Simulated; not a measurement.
# Mn2O4H4, PBE: a self-consistent calculation at fixed positions

Program: an electronic-structure code (development build), plane waves with its own PAW datasets. The cell is strained, with displaced atoms. It was generated, and needn't be a real material.

## Input

Lengths are in Å, energies in eV and positions fractional. Keys for the starting density, mixing and convergence are left out.

```yaml
crystal:
  lattice:
    - [4.951019, 2.859299, -0.00313]
    - [-1.650666, 2.859865, 0.00123]
    - [-0.003005, 0.000222, 4.547977]
  atoms:
    - { symbol: Mn, position: [0.995609, 0.026141, 0.998795] }
    - { symbol: Mn, position: [0.504848, 0.508527, 0.977612] }
    - { symbol: O, position: [0.164638, 0.510338, 0.243834] }
    - { symbol: O, position: [0.678678, 0.981286, 0.231333] }
    - { symbol: O, position: [0.335859, 0.012362, 0.779863] }
    - { symbol: O, position: [0.834128, 0.499194, 0.772029] }
    - { symbol: H, position: [0.173971, 0.495587, 0.431572] }
    - { symbol: H, position: [0.65134, 0.003075, 0.433241] }
    - { symbol: H, position: [0.337667, 0.983047, 0.560497] }
    - { symbol: H, position: [0.830416, 0.528749, 0.529544] }
kpoints:
  mp_grid: { grid: [3, 5, 4], shift: [0.5, 0.0, 0.0] }
magnetization:
  spin_polarized: false
scf:
  occupations: { method: fermi_dirac }
  lower_state_search: "off"
hamiltonian:
  pseudopotentials: { kind: paw }
  xc: pbe
basis:
  ecutwfc: 420
```

## Result

- Free energy: -10126.8377 eV per cell, -1012.6838 eV per atom (its zero depends on the PAW datasets)
- Energy extrapolated to zero smearing: -10126.6318 eV per cell
- Valence electrons: 58
- k-points at the start of the run: 31
- Spin: not polarised

Electrons near each atom are the smooth valence density's integral over a sphere (radii in Å: Mn 1.40, O 0.95, H 0.66). The spheres may overlap, only waves up to 11 Å⁻¹ are summed, and the values aren't ionic charges.

| Atom | Electrons |
|---|---|
| Mn 1 | 14.34 |
| Mn 2 | 14.34 |
| O 3 | 5.91 |
| O 4 | 5.84 |
| O 5 | 5.79 |
| O 6 | 5.70 |
| H 7 | 1.40 |
| H 8 | 1.15 |
| H 9 | 0.97 |
| H 10 | 0.76 |

Long-wave Fourier components of the smooth valence density, as its integral over the cell times exp(-iG·r), in electrons:

| h k l | d, Å | Re | Im |
|---|---|---|---|
| 1 0 0 | 5.717 | 0.27 | 0.99 |
| 0 0 1 | 4.548 | 24.8 | 1.49 |
| 1 0 -1 | 3.561 | -0.24 | 2.79 |
| 1 0 1 | 3.557 | 0.00 | -1.18 |
| 0 1 0 | 3.302 | -0.19 | -0.60 |
| 1 1 0 | 2.860 | 10.1 | -1.92 |
| 1 -1 0 | 2.859 | 11.1 | 2.29 |
| 2 0 0 | 2.859 | 10.3 | 0.26 |
| 0 1 1 | 2.673 | 1.49 | -2.32 |
| 0 1 -1 | 2.671 | -0.46 | 0.00 |
| 1 -1 -1 | 2.422 | 3.98 | 0.19 |
| 2 0 -1 | 2.421 | 30.8 | -1.42 |
| 1 1 1 | 2.421 | 31.0 | -1.36 |
| 1 1 -1 | 2.421 | 4.19 | -3.66 |

This state isn't known to be the ground state.
